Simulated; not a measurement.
# B2N4Li6, PBE: a self-consistent calculation at fixed positions

Program: an electronic-structure code (development build), plane waves with its own PAW datasets. The cell is disordered. It was generated, and needn't be a real material.

## Input

Lengths are in Å, energies in eV and positions fractional. Keys for the starting density, mixing and convergence are left out.

```yaml
crystal:
  lattice:
    - [4.899375, -0.163488, 1.452909]
    - [-0.823827, 4.990055, -0.71179]
    - [-3.827728, -1.214162, 4.261943]
  atoms:
    - { symbol: B, position: [0.930029, 0.032343, 0.03423] }
    - { symbol: B, position: [0.523718, 0.764445, 0.41483] }
    - { symbol: "N", position: [0.54953, 0.367155, 0.275568] }
    - { symbol: "N", position: [0.459003, 0.119723, 0.426691] }
    - { symbol: "N", position: [0.819943, 0.186595, 0.44779] }
    - { symbol: "N", position: [0.744251, 0.083035, 0.707713] }
    - { symbol: Li, position: [0.889265, 0.665412, 0.178161] }
    - { symbol: Li, position: [0.158299, 0.418152, 0.978957] }
    - { symbol: Li, position: [0.202659, 0.398855, 0.415943] }
    - { symbol: Li, position: [0.949101, 0.670958, 0.629571] }
    - { symbol: Li, position: [0.443897, 0.914723, 0.072177] }
    - { symbol: Li, position: [0.349776, 0.133827, 0.730948] }
kpoints:
  mp_grid: { grid: [4, 4, 4], shift: [0.0, 0.0, 0.0] }
magnetization:
  spin_polarized: false
scf:
  occupations: { method: fermi_dirac }
  lower_state_search: "off"
hamiltonian:
  pseudopotentials: { kind: paw }
  xc: pbe
basis:
  ecutwfc: 420
```

## Result

- Free energy: -3063.6558 eV per cell, -255.3046 eV per atom (its zero depends on the PAW datasets)
- Energy extrapolated to zero smearing: -3063.5837 eV per cell
- Valence electrons: 44
- k-points at the start of the run: 36
- Spin: not polarised

Electrons near each atom are the smooth valence density's integral over a sphere (radii in Å: B 1.15, N 1.02, Li 1.40). The spheres may overlap, only waves up to 11 Å⁻¹ are summed, and the values aren't ionic charges.

| Atom | Electrons |
|---|---|
| B 1 | 2.38 |
| B 2 | 2.55 |
| N 3 | 4.59 |
| N 4 | 4.72 |
| N 5 | 4.59 |
| N 6 | 4.73 |
| Li 7 | 2.76 |
| Li 8 | 3.13 |
| Li 9 | 3.29 |
| Li 10 | 2.93 |
| Li 11 | 3.22 |
| Li 12 | 2.85 |

Long-wave Fourier components of the smooth valence density, as its integral over the cell times exp(-iG·r), in electrons:

| h k l | d, Å | Re | Im |
|---|---|---|---|
| 0 0 1 | 5.037 | -7.81 | -5.20 |
| 0 1 0 | 4.699 | 5.15 | -9.26 |
| 1 0 -1 | 4.555 | 4.70 | -8.63 |
| 1 0 0 | 4.372 | -4.06 | 4.60 |
| 0 1 -1 | 4.191 | -0.66 | 0.47 |
| 1 -1 0 | 3.950 | -4.58 | 0.75 |
| 1 -1 -1 | 3.376 | 6.44 | 2.56 |
| 1 1 -1 | 3.175 | 0.80 | -1.28 |
| 0 1 1 | 2.982 | -1.89 | 9.35 |
| 1 -1 1 | 2.896 | -0.17 | -0.68 |
| 1 0 -2 | 2.852 | 0.10 | 0.85 |
| 1 1 0 | 2.762 | -3.49 | 6.71 |
| 1 0 1 | 2.719 | 1.90 | 0.81 |
| 1 1 -2 | 2.615 | -2.54 | -4.39 |

This state isn't known to be the ground state.
